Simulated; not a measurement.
# V2F2Br2, PBE: a self-consistent calculation at fixed positions

Program: an electronic-structure code (development build), plane waves with its own PAW datasets. The cell is a known structure type with other elements put in, at an estimated volume. It was generated, and needn't be a real material.

## Input

Lengths are in Å, energies in eV and positions fractional. Keys for the starting density, mixing and convergence are left out.

```yaml
crystal:
  lattice:
    - [3.82479557, 0.0, 0.0]
    - [0.0, 3.42458564, 0.0]
    - [0.0, 0.0, 8.53613392]
  atoms:
    - { symbol: V, position: [0.25, 0.25, 0.104], spin: 2, spin_axis: [1.0, 0.0, 0.0] }
    - { symbol: V, position: [0.75, 0.75, 0.896], spin: 2, spin_axis: [-0.5, 0.86602, 0.0] }
    - { symbol: F, position: [0.25, 0.75, 0.963] }
    - { symbol: F, position: [0.75, 0.25, 0.037] }
    - { symbol: Br, position: [0.25, 0.75, 0.328] }
    - { symbol: Br, position: [0.75, 0.25, 0.672] }
kpoints:
  mp_grid: { grid: [5, 5, 2], shift: [0.0, 0.5, 0.5] }
magnetization:
  noncollinear: true
  spin_orbit: false
scf:
  occupations: { method: methfessel_paxton, width: 0.0629 }
hamiltonian:
  pseudopotentials: { kind: paw }
  xc: pbe
basis:
  ecutwfc: 420
```

## Result

- Free energy: -13010.2778 eV per cell, -2168.3796 eV per atom (its zero depends on the PAW datasets)
- Energy extrapolated to zero smearing: -13010.2778 eV per cell
- Valence electrons: 54
- k-points at the start of the run: 9
- Spin: spinor wavefunctions
- Total spin moment of the cell: about (0.0, 0.0, 0.0) μB

Electrons near each atom are the smooth valence density's integral over a sphere (radii in Å: V 1.40, F 0.96, Br 1.40). The spheres may overlap, only waves up to 11 Å⁻¹ are summed, and the values aren't ionic charges. The spin moments are the program's own, under a smooth weight round each atom that overlaps its neighbours', so an atom can show some of a neighbour's spin and they needn't add up to the total.

| Atom | Electrons | Spin moment (x, y, z), μB |
|---|---|---|
| V 1 | 12.43 | 2.02, -1.16, 0.00 |
| V 2 | 12.43 | -2.02, 1.16, 0.00 |
| F 3 | 6.82 | -0.08, 0.04, 0.00 |
| F 4 | 6.82 | 0.08, -0.04, 0.00 |
| Br 5 | 6.12 | 0.02, -0.01, 0.00 |
| Br 6 | 6.12 | -0.02, 0.01, 0.00 |

Long-wave Fourier components of the smooth valence density, as its integral over the cell times exp(-iG·r), in electrons:

| h k l | d, Å | Re | Im |
|---|---|---|---|
| 0 0 1 | 8.536 | 26.3 | 0.00 |
| 0 0 2 | 4.268 | 11.0 | 0.00 |
| 1 0 1 | 3.490 | -15.0 | 0.00 |
| 1 0 -1 | 3.490 | 15.0 | 0.00 |
| 0 1 1 | 3.178 | -7.49 | 0.00 |
| 0 1 -1 | 3.178 | 7.49 | 0.00 |
| 1 0 2 | 2.848 | -6.83 | 0.00 |
| 1 0 -2 | 2.848 | 6.83 | 0.00 |
| 0 0 3 | 2.845 | 7.06 | 0.00 |
| 0 1 2 | 2.671 | -23.1 | 0.00 |
| 0 1 -2 | 2.671 | 23.1 | 0.00 |
| 1 1 0 | 2.551 | -1.14 | 0.00 |
| 1 -1 0 | 2.551 | 1.14 | 0.00 |
| 1 1 1 | 2.445 | -3.72 | 0.00 |

This state isn't known to be the ground state.
